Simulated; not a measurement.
# B3NaBa4N6, r2SCAN: a self-consistent calculation at fixed positions

Program: an electronic-structure code (development build), plane waves with its own PAW datasets. The cell matches entry 8103444 of the Crystallography Open Database, at 0.991 times its volume per atom.

## Input

Lengths are in Å, energies in eV and positions fractional. Keys for the starting density, mixing and convergence are left out.

```yaml
crystal:
  lattice:
    - [-3.946855, 3.946855, 3.946855]
    - [3.946855, -3.946855, 3.946855]
    - [3.946855, 3.946855, -3.946855]
  atoms:
    - { symbol: B, position: [0.0, 0.5, 0.5] }
    - { symbol: B, position: [0.5, 0.0, 0.5] }
    - { symbol: B, position: [0.5, 0.5, 0.0] }
    - { symbol: Na, position: [0.0, 0.0, 0.0] }
    - { symbol: Ba, position: [0.5, 0.5, 0.5] }
    - { symbol: Ba, position: [0.5, 0.0, 0.0] }
    - { symbol: Ba, position: [0.0, 0.0, 0.5] }
    - { symbol: Ba, position: [0.0, 0.5, 0.0] }
    - { symbol: "N", position: [0.0, 0.3311, 0.3311] }
    - { symbol: "N", position: [0.3311, 0.0, 0.3311] }
    - { symbol: "N", position: [0.0, 0.6689, 0.6689] }
    - { symbol: "N", position: [0.6689, 0.0, 0.6689] }
    - { symbol: "N", position: [0.3311, 0.3311, 0.0] }
    - { symbol: "N", position: [0.6689, 0.6689, 0.0] }
kpoints:
  mp_grid: { grid: [3, 3, 3], shift: [0.0, 0.0, 0.0] }
magnetization:
  spin_polarized: false
scf:
  occupations: { method: fermi_dirac }
  lower_state_search: "off"
hamiltonian:
  pseudopotentials: { kind: paw }
  xc: r2scan
basis:
  ecutwfc: 500
```

## Result

- Free energy: -28141.4891 eV per cell, -2010.1064 eV per atom (its zero depends on the PAW datasets)
- Energy extrapolated to zero smearing: -28141.4891 eV per cell
- Valence electrons: 88
- k-points at the start of the run: 4
- Spin: not polarised

Electrons near each atom are the smooth valence density's integral over a sphere (radii in Å: B 1.15, Na 1.40, Ba 1.40, N 1.02). The spheres may overlap, only waves up to 11 Å⁻¹ are summed, and the values aren't ionic charges.

| Atom | Electrons |
|---|---|
| B 1 | 4.48 |
| B 2 | 4.48 |
| B 3 | 4.48 |
| Na 4 | 8.33 |
| Ba 5 | 7.39 |
| Ba 6 | 7.39 |
| Ba 7 | 7.39 |
| Ba 8 | 7.39 |
| N 9 | 5.10 |
| N 10 | 5.10 |
| N 11 | 5.10 |
| N 12 | 5.10 |
| N 13 | 5.10 |
| N 14 | 5.10 |

Long-wave Fourier components of the smooth valence density, as its integral over the cell times exp(-iG·r), in electrons:

| h k l | d, Å | Re | Im |
|---|---|---|---|
| 0 0 1 | 5.582 | 6.00 | 0.00 |
| 0 1 0 | 5.582 | 6.00 | 0.00 |
| 0 1 -1 | 5.582 | 6.00 | 0.00 |
| 1 0 0 | 5.582 | 6.00 | 0.00 |
| 1 0 -1 | 5.582 | 6.00 | 0.00 |
| 1 -1 0 | 5.582 | 6.00 | 0.00 |
| 1 1 -1 | 3.947 | 4.61 | 0.00 |
| 1 -1 1 | 3.947 | 4.61 | 0.00 |
| 1 -1 -1 | 3.947 | 4.61 | 0.00 |
| 1 0 1 | 3.223 | -6.00 | 0.00 |
| 0 1 1 | 3.223 | -6.00 | 0.00 |
| 0 1 -2 | 3.223 | -6.00 | 0.00 |
| 0 2 -1 | 3.223 | -6.00 | 0.00 |
| 1 1 0 | 3.223 | -6.00 | 0.00 |

This state isn't known to be the ground state.
